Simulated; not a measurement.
# Rb2Cl6Ti2, r2SCAN +U: a self-consistent calculation at fixed positions

Program: an electronic-structure code (development build), plane waves with its own PAW datasets. The cell is a known structure type with other elements put in, at an estimated volume. It was generated, and needn't be a real material.

## Input

Lengths are in Å, energies in eV and positions fractional. Keys for the starting density, mixing and convergence are left out.

```yaml
crystal:
  lattice:
    - [7.034623, 0.0, 0.0]
    - [-3.517311, 6.092165, 0.0]
    - [0.0, 0.0, 5.973613]
  atoms:
    - { symbol: Rb, position: [0.3333, 0.6667, 0.75] }
    - { symbol: Rb, position: [0.6666, 0.3333, 0.25] }
    - { symbol: Cl, position: [0.1566, 0.8434, 0.25] }
    - { symbol: Cl, position: [0.3132, 0.1566, 0.75] }
    - { symbol: Cl, position: [0.1566, 0.3132, 0.25] }
    - { symbol: Cl, position: [0.8434, 0.1566, 0.75] }
    - { symbol: Cl, position: [0.6868, 0.8434, 0.25] }
    - { symbol: Cl, position: [0.8434, 0.6868, 0.75] }
    - { symbol: Ti, position: [0.0, 0.0, 0.0] }
    - { symbol: Ti, position: [0.0, 0.0, 0.5] }
kpoints:
  mp_grid: { grid: [3, 3, 3], shift: [0.0, 0.0, 0.0] }
magnetization:
  spin_polarized: true
  magnetic_field: -20.78
scf:
  occupations: { method: gaussian, width: 0.1789 }
hamiltonian:
  pseudopotentials: { kind: paw }
  xc: r2scan
  hubbard:
    projectors: all-electron-ortho-atomic
    sites: [{ species: Ti, l: d, u_eff: 3.22 }]
total_charge: -1
basis:
  ecutwfc: 500
```

## Result

- Free energy: -18074.9282 eV per cell, -1807.4928 eV per atom (its zero depends on the PAW datasets)
- Energy extrapolated to zero smearing: -18074.9282 eV per cell
- Valence electrons: 85
- k-points at the start of the run: 14 (the crystal's symmetry wasn't imposed)
- Spin: collinear
- Total spin moment of the cell: about -5.0 μB

Electrons near each atom are the smooth valence density's integral over a sphere (radii in Å: Rb 1.40, Cl 1.28, Ti 1.40). The spheres may overlap, only waves up to 11 Å⁻¹ are summed, and the values aren't ionic charges. The spin moments are the program's own, from other spheres that don't overlap.

| Atom | Electrons | Spin moment, μB |
|---|---|---|
| Rb 1 | 7.45 | -0.01 |
| Rb 2 | 7.45 | -0.01 |
| Cl 3 | 6.38 | -0.02 |
| Cl 4 | 6.38 | -0.02 |
| Cl 5 | 6.38 | -0.02 |
| Cl 6 | 6.38 | -0.02 |
| Cl 7 | 6.38 | -0.02 |
| Cl 8 | 6.38 | -0.02 |
| Ti 9 | 11.29 | -1.73 |
| Ti 10 | 11.29 | -1.73 |

Long-wave Fourier components of the smooth valence density, as its integral over the cell times exp(-iG·r), in electrons:

| h k l | d, Å | Re | Im |
|---|---|---|---|
| 0 1 0 | 6.092 | 22.4 | 0.00 |
| 1 0 0 | 6.092 | 22.4 | 0.00 |
| 1 -1 0 | 6.092 | 22.4 | 0.00 |
| 0 1 1 | 4.265 | -2.50 | 0.00 |
| 0 1 -1 | 4.265 | 2.50 | 0.00 |
| 1 0 1 | 4.265 | 2.50 | 0.00 |
| 1 0 -1 | 4.265 | -2.50 | 0.00 |
| 1 -1 1 | 4.265 | -2.50 | 0.00 |
| 1 -1 -1 | 4.265 | 2.50 | 0.00 |
| 1 1 0 | 3.517 | 18.1 | 0.00 |
| 1 -2 0 | 3.517 | 18.1 | 0.00 |
| 2 -1 0 | 3.517 | 18.1 | 0.01 |
| 0 2 0 | 3.046 | 0.08 | 0.00 |
| 2 0 0 | 3.046 | 0.09 | 0.00 |

This state isn't known to be the ground state.
